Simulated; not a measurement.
# Se4CrNb2, PBE: a self-consistent calculation at fixed positions

Program: an electronic-structure code (development build), plane waves with its own PAW datasets. The cell matches entry 1527788 of the Crystallography Open Database, at 0.979 times its volume per atom.

## Input

Lengths are in Å, energies in eV and positions fractional. Keys for the starting density, mixing and convergence are left out.

```yaml
crystal:
  lattice:
    - [0.0, 3.456707, 0.0]
    - [3.946495, -1.728353, 5.456393]
    - [3.019549, 0.0, -5.456393]
  atoms:
    - { symbol: Se, position: [0.6353, 0.2706, 0.9746] }
    - { symbol: Se, position: [0.3647, 0.7294, 0.0254] }
    - { symbol: Cr, position: [0.0, 0.0, 0.0] }
    - { symbol: Se, position: [0.899, 0.798, 0.554] }
    - { symbol: Se, position: [0.101, 0.202, 0.446] }
    - { symbol: Nb, position: [0.2575, 0.515, 0.32] }
    - { symbol: Nb, position: [0.7425, 0.485, 0.68] }
kpoints:
  mp_grid: { grid: [5, 3, 3], shift: [0.5, 0.5, 0.0] }
magnetization:
  spin_polarized: false
scf:
  occupations: { method: fermi_dirac }
  lower_state_search: "off"
hamiltonian:
  pseudopotentials: { kind: paw }
  xc: pbe
basis:
  ecutwfc: 420
```

## Result

- Free energy: -34363.0474 eV per cell, -4909.0068 eV per atom (its zero depends on the PAW datasets)
- Energy extrapolated to zero smearing: -34362.9437 eV per cell
- Valence electrons: 104
- k-points at the start of the run: 23
- Spin: not polarised

Electrons near each atom are the smooth valence density's integral over a sphere (radii in Å: Se 1.40, Cr 1.40, Nb 1.40). The spheres may overlap, only waves up to 11 Å⁻¹ are summed, and the values aren't ionic charges.

| Atom | Electrons |
|---|---|
| Se 1 | 15.18 |
| Se 2 | 15.18 |
| Cr 3 | 13.40 |
| Se 4 | 15.32 |
| Se 5 | 15.32 |
| Nb 6 | 11.53 |
| Nb 7 | 11.53 |

Long-wave Fourier components of the smooth valence density, as its integral over the cell times exp(-iG·r), in electrons:

| h k l | d, Å | Re | Im |
|---|---|---|---|
| 0 1 0 | 6.095 | -4.31 | 0.00 |
| 0 0 1 | 5.644 | 4.42 | 0.00 |
| 0 1 -1 | 5.456 | 12.4 | 0.00 |
| 0 1 1 | 3.470 | 4.84 | 0.00 |
| 0 2 -1 | 3.340 | 7.34 | 0.00 |
| 1 0 0 | 3.326 | 12.6 | 0.00 |
| 1 -1 0 | 3.326 | 12.6 | 0.00 |
| 0 1 -2 | 3.115 | 1.55 | 0.00 |
| 0 2 0 | 3.047 | -16.4 | 0.00 |
| 1 0 -1 | 3.023 | -1.87 | 0.00 |
| 1 -1 1 | 3.023 | -1.87 | 0.00 |
| 0 0 2 | 2.822 | 37.1 | 0.00 |
| 1 0 1 | 2.730 | -37.1 | 0.00 |
| 1 -1 -1 | 2.730 | -37.1 | 0.00 |

This state isn't known to be the ground state.
